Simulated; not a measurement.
# O4, a composed functional: a self-consistent calculation at fixed positions

Program: an electronic-structure code (development build), plane waves with its own PAW datasets. The cell is a known structure type with other elements put in, at an estimated volume, with no exact symmetry. It was generated, and needn't be a real material.

## Input

Lengths are in Å, energies in eV and positions fractional. Keys for the starting density, mixing and convergence are left out.

```yaml
crystal:
  lattice:
    - [-1.13782156, 1.16114241, 3.60705284]
    - [2.45344578, 0.01912751, 2.45759394]
    - [0.0326783, 2.39561751, -0.01355179]
  atoms:
    - { symbol: O, position: [0.040495, 0.040002, 0.97519] }
    - { symbol: O, position: [0.012073, 0.546946, 0.523669] }
    - { symbol: O, position: [0.519818, 0.239365, 0.761352] }
    - { symbol: O, position: [0.529487, 0.680967, 0.235178] }
kpoints:
  mp_grid: { grid: [5, 6, 8], shift: [0.0, 0.0, 0.0] }
magnetization:
  spin_polarized: false
scf:
  occupations: { method: fermi_dirac, width: 0.0143 }
  lower_state_search: "off"
hamiltonian:
  pseudopotentials: { kind: paw }
  xc: { exchange: r2scan, correlation: pbe }
basis:
  ecutwfc: 500
```

## Result

- Free energy: -2251.7342 eV per cell, -562.9336 eV per atom (its zero depends on the PAW datasets)
- Energy extrapolated to zero smearing: -2251.7329 eV per cell
- Valence electrons: 24
- k-points at the start of the run: 122
- Spin: not polarised

Electrons near each atom are the smooth valence density's integral over a sphere (radii in Å: O 0.95). The spheres may overlap, only waves up to 11 Å⁻¹ are summed, and the values aren't ionic charges.

| Atom | Electrons |
|---|---|
| O 1 | 5.20 |
| O 2 | 5.20 |
| O 3 | 5.21 |
| O 4 | 5.20 |

Long-wave Fourier components of the smooth valence density, as its integral over the cell times exp(-iG·r), in electrons:

| h k l | d, Å | Re | Im |
|---|---|---|---|
| 1 0 0 | 3.369 | -0.02 | -0.09 |
| 1 1 0 | 3.089 | 1.04 | -0.38 |
| 0 1 0 | 3.084 | -1.43 | -0.22 |
| 0 0 1 | 2.276 | 0.53 | 1.00 |
| 1 0 1 | 2.237 | -0.26 | 0.43 |
| 1 1 1 | 1.982 | -0.39 | -2.92 |
| 0 1 -1 | 1.961 | -0.05 | -2.80 |
| 2 1 0 | 1.888 | -1.11 | -0.65 |
| 1 -1 0 | 1.884 | 1.09 | -1.02 |
| 1 2 0 | 1.736 | 7.62 | -1.54 |
| 0 1 1 | 1.724 | 8.54 | -0.05 |
| 1 1 -1 | 1.712 | 8.43 | -1.50 |
| 2 1 1 | 1.692 | 7.98 | -2.71 |
| 2 0 0 | 1.685 | 8.25 | -2.74 |

This state isn't known to be the ground state.
